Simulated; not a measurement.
# Pb2Pd2O4, PBE with spin-orbit coupling: a self-consistent calculation at fixed positions

Program: an electronic-structure code (development build), plane waves with its own PAW datasets. The cell is strained, with displaced atoms. It was generated, and needn't be a real material.

## Input

Lengths are in Å, energies in eV and positions fractional. Keys for the starting density, mixing and convergence are left out.

```yaml
crystal:
  lattice:
    - [-0.013179, 0.02704, 4.59898]
    - [4.726192, -2.72581, 2.270263]
    - [4.738409, 2.724144, -2.297018]
  atoms:
    - { symbol: Pb, position: [0.047362, 0.753584, 0.257614] }
    - { symbol: Pb, position: [0.989636, 0.235387, 0.76323] }
    - { symbol: Pd, position: [0.451708, 0.040184, 0.478768], spin: 1, spin_axis: [0.79923, 0.45948, -0.38744] }
    - { symbol: Pd, position: [0.515339, 0.523072, 0.000915], spin: 1, spin_axis: [0.79923, 0.45948, -0.38744] }
    - { symbol: O, position: [0.968937, 0.386268, 0.339208] }
    - { symbol: O, position: [0.510755, 0.138511, 0.14399] }
    - { symbol: O, position: [0.96513, 0.659551, 0.650527] }
    - { symbol: O, position: [0.488814, 0.853397, 0.862078] }
kpoints:
  mp_grid: { grid: [5, 4, 4], shift: [0.5, 0.5, 0.5] }
magnetization:
  noncollinear: true
  spin_orbit: true
scf:
  occupations: { method: fermi_dirac, width: 0.0565 }
hamiltonian:
  pseudopotentials: { kind: paw_fr }
  xc: pbe
basis:
  ecutwfc: 420
```

## Result

- Free energy: -40104.7012 eV per cell, -5013.0877 eV per atom (its zero depends on the PAW datasets)
- Energy extrapolated to zero smearing: -40104.6988 eV per cell
- Valence electrons: 88
- k-points at the start of the run: 80
- Spin: spinor wavefunctions, with every site's spin moment under 0.01 μB

Electrons near each atom are the smooth valence density's integral over a sphere (radii in Å: Pb 1.40, Pd 1.40, O 0.95). The spheres may overlap, only waves up to 11 Å⁻¹ are summed, and the values aren't ionic charges.

| Atom | Electrons |
|---|---|
| Pb 1 | 12.00 |
| Pb 2 | 12.04 |
| Pd 3 | 17.42 |
| Pd 4 | 17.78 |
| O 5 | 5.72 |
| O 6 | 5.61 |
| O 7 | 5.56 |
| O 8 | 5.73 |

Long-wave Fourier components of the smooth valence density, as the integral over the cell of the density times exp(-iG·r), in electrons:

| h k l | d, Å | Re | Im |
|---|---|---|---|
| 0 1 0 | 4.741 | 0.65 | -0.32 |
| 0 0 1 | 4.740 | 1.27 | -2.39 |
| 0 1 1 | 4.732 | -13.5 | 3.57 |
| 1 0 -1 | 4.146 | -8.73 | 2.25 |
| 1 1 0 | 4.127 | -8.36 | -5.00 |
| 1 0 0 | 3.542 | -8.48 | -2.58 |
| 1 1 -1 | 3.502 | 8.66 | -3.93 |
| 1 -1 -1 | 2.842 | 34.0 | 3.28 |
| 1 1 1 | 2.830 | 35.3 | -2.88 |
| 1 0 -2 | 2.821 | -37.7 | -0.14 |
| 1 2 0 | 2.809 | -32.9 | 7.12 |
| 0 1 -1 | 2.738 | -17.6 | 3.14 |
| 0 2 1 | 2.734 | 1.40 | -1.34 |
| 0 1 2 | 2.733 | 0.29 | 1.29 |

This state isn't known to be the ground state.
